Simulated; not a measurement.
# S8Lu4Re4, a composed functional: a self-consistent calculation at fixed positions

Program: an electronic-structure code (development build), plane waves with its own PAW datasets. The cell is a known structure type with other elements put in, at an estimated volume. It was generated, and needn't be a real material.

## Input

Lengths are in Å, energies in eV and positions fractional. Keys for the starting density, mixing and convergence are left out.

```yaml
crystal:
  lattice:
    - [13.053778, 0.0, 0.0]
    - [0.0, 3.881609, 0.0]
    - [0.0, 0.0, 6.195844]
  atoms:
    - { symbol: S, position: [0.4614, 0.25, 0.7631] }
    - { symbol: S, position: [0.0386, 0.75, 0.2631] }
    - { symbol: S, position: [0.9614, 0.25, 0.7369] }
    - { symbol: S, position: [0.5386, 0.75, 0.2369] }
    - { symbol: S, position: [0.2904, 0.25, 0.2282] }
    - { symbol: S, position: [0.2096, 0.75, 0.7282] }
    - { symbol: S, position: [0.7904, 0.25, 0.2718] }
    - { symbol: S, position: [0.7096, 0.75, 0.7718] }
    - { symbol: Lu, position: [0.13486, 0.25, 0.49455] }
    - { symbol: Lu, position: [0.36514, 0.75, 0.99455] }
    - { symbol: Lu, position: [0.63486, 0.25, 0.00545] }
    - { symbol: Lu, position: [0.86514, 0.75, 0.50545] }
    - { symbol: Re, position: [0.4443, 0.25, 0.3944] }
    - { symbol: Re, position: [0.0557, 0.75, 0.8944] }
    - { symbol: Re, position: [0.9443, 0.25, 0.1056] }
    - { symbol: Re, position: [0.5557, 0.75, 0.6056] }
kpoints:
  mp_grid: { grid: [2, 5, 3], shift: [0.0, 0.0, 0.0] }
magnetization:
  spin_polarized: false
scf:
  occupations: { method: gaussian, width: 0.176 }
  lower_state_search: "off"
hamiltonian:
  pseudopotentials: { kind: paw }
  xc: { exchange: { b88: 0.26, pbe: 0.74 }, correlation: pbe }
basis:
  ecutwfc: 420
```

## Result

- Free energy: -109712.1231 eV per cell, -6857.0077 eV per atom (its zero depends on the PAW datasets)
- Energy extrapolated to zero smearing: -109712.0330 eV per cell
- Valence electrons: 208
- k-points at the start of the run: 12
- Spin: not polarised

Electrons near each atom are the smooth valence density's integral over a sphere (radii in Å: S 1.32, Lu 1.40, Re 1.40). The spheres may overlap, only waves up to 11 Å⁻¹ are summed, and the values aren't ionic charges.

| Atom | Electrons |
|---|---|
| S 1 | 5.71 |
| S 2 | 5.71 |
| S 3 | 5.71 |
| S 4 | 5.71 |
| S 5 | 5.66 |
| S 6 | 5.66 |
| S 7 | 5.66 |
| S 8 | 5.66 |
| Lu 9 | 23.00 |
| Lu 10 | 23.00 |
| Lu 11 | 23.00 |
| Lu 12 | 23.00 |
| Re 13 | 13.87 |
| Re 14 | 13.87 |
| Re 15 | 13.87 |
| Re 16 | 13.87 |

Long-wave Fourier components of the smooth valence density, as its integral over the cell times exp(-iG·r), in electrons:

| h k l | d, Å | Re | Im |
|---|---|---|---|
| 2 0 0 | 6.527 | 28.7 | 0.00 |
| 1 0 1 | 5.597 | -23.3 | 0.00 |
| 1 0 -1 | 5.597 | -23.3 | 0.00 |
| 2 0 1 | 4.494 | 15.5 | 0.00 |
| 2 0 -1 | 4.494 | -15.5 | 0.00 |
| 3 0 1 | 3.561 | 77.5 | 0.00 |
| 3 0 -1 | 3.561 | 77.5 | 0.00 |
| 2 1 0 | 3.336 | -37.0 | 0.00 |
| 2 -1 0 | 3.336 | 37.0 | 0.00 |
| 0 1 1 | 3.289 | -24.9 | 0.00 |
| 0 1 -1 | 3.289 | 24.9 | 0.00 |
| 4 0 0 | 3.263 | -50.5 | 0.00 |
| 1 1 1 | 3.190 | 60.8 | 0.00 |
| 1 1 -1 | 3.190 | 60.8 | 0.00 |

This state isn't known to be the ground state.
